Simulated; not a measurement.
# Mn10C4, PBE: a self-consistent calculation at fixed positions

Program: an electronic-structure code (development build), plane waves with its own PAW datasets. The cell is a slab in vacuum. It was generated, and needn't be a real material.

## Input

Lengths are in Å, energies in eV and positions fractional. Keys for the starting density, mixing and convergence are left out.

```yaml
crystal:
  lattice:
    - [6.503824, 0.0, 0.0]
    - [0.614209, 5.243788, 0.0]
    - [0.0, 0.0, 18.595708]
  atoms:
    - { symbol: Mn, position: [0.944686, 0.617523, 0.213648] }
    - { symbol: Mn, position: [0.603576, 0.988054, 0.165899] }
    - { symbol: Mn, position: [0.647847, 0.459612, 0.123612] }
    - { symbol: Mn, position: [0.996435, 0.09962, 0.166584] }
    - { symbol: Mn, position: [0.291003, 0.730723, 0.127128] }
    - { symbol: Mn, position: [0.529111, 0.797012, 0.02262] }
    - { symbol: Mn, position: [0.30416, 0.34976, 0.216001] }
    - { symbol: Mn, position: [0.344263, 0.216746, 0.085505] }
    - { symbol: Mn, position: [0.910143, 0.780621, 0.069985] }
    - { symbol: Mn, position: [0.968019, 0.24997, 0.027514] }
    - { symbol: C, position: [0.189339, 0.934195, 0.034444] }
    - { symbol: C, position: [0.518708, 0.635035, 0.21443] }
    - { symbol: C, position: [0.686921, 0.076685, 0.071788] }
    - { symbol: C, position: [0.078327, 0.456222, 0.121631] }
kpoints:
  mp_grid: { grid: [3, 4, 1], shift: [0.0, 0.5, 0.0] }
magnetization:
  spin_polarized: false
scf:
  occupations: { method: fermi_dirac }
  lower_state_search: "off"
hamiltonian:
  pseudopotentials: { kind: paw }
  xc: pbe
basis:
  ecutwfc: 420
```

## Result

- Free energy: -39973.7278 eV per cell, -2855.2663 eV per atom (its zero depends on the PAW datasets)
- Energy extrapolated to zero smearing: -39973.1629 eV per cell
- Valence electrons: 166
- k-points at the start of the run: 6
- Spin: not polarised

Electrons near each atom are the smooth valence density's integral over a sphere (radii in Å: Mn 1.40, C 1.06). The spheres may overlap, only waves up to 11 Å⁻¹ are summed, and the values aren't ionic charges.

| Atom | Electrons |
|---|---|
| Mn 1 | 14.26 |
| Mn 2 | 14.77 |
| Mn 3 | 14.64 |
| Mn 4 | 14.37 |
| Mn 5 | 14.83 |
| Mn 6 | 14.35 |
| Mn 7 | 14.35 |
| Mn 8 | 14.76 |
| Mn 9 | 14.78 |
| Mn 10 | 14.39 |
| C 11 | 3.59 |
| C 12 | 3.46 |
| C 13 | 3.77 |
| C 14 | 3.73 |

Long-wave Fourier components of the smooth valence density, as its integral over the cell times exp(-iG·r), in electrons:

| h k l | d, Å | Re | Im |
|---|---|---|---|
| 0 0 1 | 18.596 | 109 | -103 |
| 0 0 2 | 9.298 | 5.48 | -108 |
| 1 0 0 | 6.460 | 2.78 | -2.04 |
| 0 0 3 | 6.199 | -37.3 | -42.6 |
| 1 0 1 | 6.102 | -3.86 | -0.15 |
| 1 0 -1 | 6.102 | 4.65 | 3.75 |
| 1 0 2 | 5.305 | -2.73 | 7.85 |
| 1 0 -2 | 5.305 | -0.66 | 4.92 |
| 0 1 0 | 5.244 | 1.82 | 2.21 |
| 0 1 1 | 5.047 | 8.44 | 8.88 |
| 0 1 -1 | 5.047 | 9.72 | -2.70 |
| 0 0 4 | 4.649 | -11.1 | 0.26 |
| 0 1 2 | 4.567 | 16.7 | 0.82 |
| 0 1 -2 | 4.567 | 15.4 | 7.81 |

This state isn't known to be the ground state.
